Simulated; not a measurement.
# S2OsTi2, B3LYP: a self-consistent calculation at fixed positions

Program: an electronic-structure code (development build), plane waves with its own PAW datasets. The cell is a known structure type with other elements put in, at an estimated volume. It was generated, and needn't be a real material.

## Input

Lengths are in Å, energies in eV and positions fractional. Keys for the starting density, mixing and convergence are left out.

```yaml
crystal:
  lattice:
    - [0.0, 3.55947521, 0.0]
    - [3.55947521, 0.0, 0.0]
    - [1.77973761, 1.77973761, -6.02275312]
  atoms:
    - { symbol: S, position: [0.36, 0.36, 0.28], spin: 0.0 }
    - { symbol: S, position: [0.64, 0.64, 0.72], spin: 0.0 }
    - { symbol: Os, position: [0.0, 0.0, 0.0], spin: 2.0 }
    - { symbol: Ti, position: [0.75, 0.25, 0.5], spin: 1.0 }
    - { symbol: Ti, position: [0.25, 0.75, 0.5], spin: 1.0 }
kpoints:
  mp_grid: { grid: [5, 5, 3], shift: [0, 0, 0] }
magnetization:
  spin_polarized: true
scf:
  occupations: { method: cold, width: 0.0353 }
hamiltonian:
  pseudopotentials: { kind: paw }
  xc: b3lyp
basis:
  ecutwfc: 420
```

## Result

- Free energy: -18217.1207 eV per cell, -3643.4241 eV per atom (its zero depends on the PAW datasets)
- Energy extrapolated to zero smearing: -18217.1207 eV per cell
- Valence electrons: 52
- k-points at the start of the run: 24
- Spin: collinear
- Total spin moment of the cell: about 2.5 μB

Electrons near each atom are the smooth valence density's integral over a sphere (radii in Å: S 1.32, Os 1.40, Ti 1.40). The spheres may overlap, only waves up to 11 Å⁻¹ are summed, and the values aren't ionic charges. The spin moments are the program's own, from other spheres that don't overlap.

| Atom | Electrons | Spin moment, μB |
|---|---|---|
| S 1 | 5.95 | 0.06 |
| S 2 | 5.95 | 0.06 |
| Os 3 | 14.31 | 2.38 |
| Ti 4 | 12.10 | -0.06 |
| Ti 5 | 12.10 | -0.06 |

Long-wave Fourier components of the smooth valence density, as its integral over the cell times exp(-iG·r), in electrons:

| h k l | d, Å | Re | Im |
|---|---|---|---|
| 0 0 1 | 6.023 | -8.98 | 0.00 |
| 0 1 1 | 3.414 | 6.17 | 0.00 |
| 1 0 1 | 3.414 | 6.17 | 0.00 |
| 0 1 0 | 3.414 | 6.17 | 0.00 |
| 1 0 0 | 3.414 | 6.17 | 0.00 |
| 0 0 2 | 3.011 | 19.2 | 0.00 |
| 0 1 2 | 2.663 | 11.8 | 0.00 |
| 1 0 2 | 2.663 | 11.8 | 0.00 |
| 0 1 -1 | 2.663 | 11.8 | 0.00 |
| 1 0 -1 | 2.663 | 11.8 | 0.00 |
| 1 1 1 | 2.517 | -1.45 | 0.00 |
| 1 -1 0 | 2.517 | -1.28 | 0.00 |
| 1 1 2 | 2.322 | 17.5 | 0.00 |
| 1 -1 1 | 2.322 | 17.6 | 0.00 |

This state isn't known to be the ground state. A hybrid can settle in a wrong state on a partly filled d or f shell, so these values are doubtful.
